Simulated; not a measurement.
# ZrCa6Bi2, PBE with spin-orbit coupling: a self-consistent calculation at fixed positions

Program: an electronic-structure code (development build), plane waves with its own PAW datasets. The cell is a known structure type with other elements put in, at an estimated volume. It was generated, and needn't be a real material.

## Input

Lengths are in Å, energies in eV and positions fractional. Keys for the starting density, mixing and convergence are left out.

```yaml
crystal:
  lattice:
    - [8.286571, 0.0, 0.0]
    - [-4.143286, 7.176385, 0.0]
    - [0.0, 0.0, 4.197265]
  atoms:
    - { symbol: Zr, position: [0.0, 0.0, 0.5] }
    - { symbol: Ca, position: [0.235, 0.0, 0.0] }
    - { symbol: Ca, position: [0.765, 0.765, 0.0] }
    - { symbol: Ca, position: [0.0, 0.235, 0.0] }
    - { symbol: Ca, position: [0.601, 0.0, 0.5] }
    - { symbol: Ca, position: [0.399, 0.399, 0.5] }
    - { symbol: Ca, position: [0.0, 0.601, 0.5] }
    - { symbol: Bi, position: [0.3333, 0.6667, 0.0] }
    - { symbol: Bi, position: [0.6667, 0.3333, 0.0] }
kpoints:
  mp_grid: { grid: [3, 3, 4], shift: [0.0, 0.0, 0.5] }
magnetization:
  noncollinear: true
  spin_orbit: true
scf:
  occupations: { method: fermi_dirac }
hamiltonian:
  pseudopotentials: { kind: paw_fr }
  xc: pbe
basis:
  ecutwfc: 420
```

## Result

- Free energy: -39962.9659 eV per cell, -4440.3295 eV per atom (its zero depends on the PAW datasets)
- Energy extrapolated to zero smearing: -39962.7867 eV per cell
- Valence electrons: 102
- k-points at the start of the run: 8
- Spin: spinor wavefunctions, with every site's spin moment under 0.01 μB

Electrons near each atom are the smooth valence density's integral over a sphere (radii in Å: Zr 1.40, Ca 1.40, Bi 1.40). The spheres may overlap, only waves up to 11 Å⁻¹ are summed, and the values aren't ionic charges.

| Atom | Electrons |
|---|---|
| Zr 1 | 10.36 |
| Ca 2 | 8.67 |
| Ca 3 | 8.67 |
| Ca 4 | 8.67 |
| Ca 5 | 8.47 |
| Ca 6 | 8.47 |
| Ca 7 | 8.47 |
| Bi 8 | 13.08 |
| Bi 9 | 13.08 |

Long-wave Fourier components of the smooth valence density, as its integral over the cell times exp(-iG·r), in electrons:

| h k l | d, Å | Re | Im |
|---|---|---|---|
| 0 1 0 | 7.176 | 2.37 | 0.00 |
| 1 0 0 | 7.176 | 2.37 | 0.00 |
| 1 -1 0 | 7.176 | 2.36 | 0.00 |
| 0 0 1 | 4.197 | 13.2 | 0.00 |
| 1 1 0 | 4.143 | 14.5 | 2.40 |
| 1 -2 0 | 4.143 | 14.5 | 2.40 |
| 2 -1 0 | 4.143 | 14.5 | -2.40 |
| 0 1 1 | 3.623 | -5.11 | 0.00 |
| 0 1 -1 | 3.623 | -5.11 | 0.00 |
| 1 0 1 | 3.623 | -5.11 | 0.00 |
| 1 0 -1 | 3.623 | -5.11 | 0.00 |
| 1 -1 1 | 3.623 | -5.12 | 0.00 |
| 1 -1 -1 | 3.623 | -5.12 | 0.00 |
| 0 2 0 | 3.588 | 1.64 | 0.00 |

This state isn't known to be the ground state.
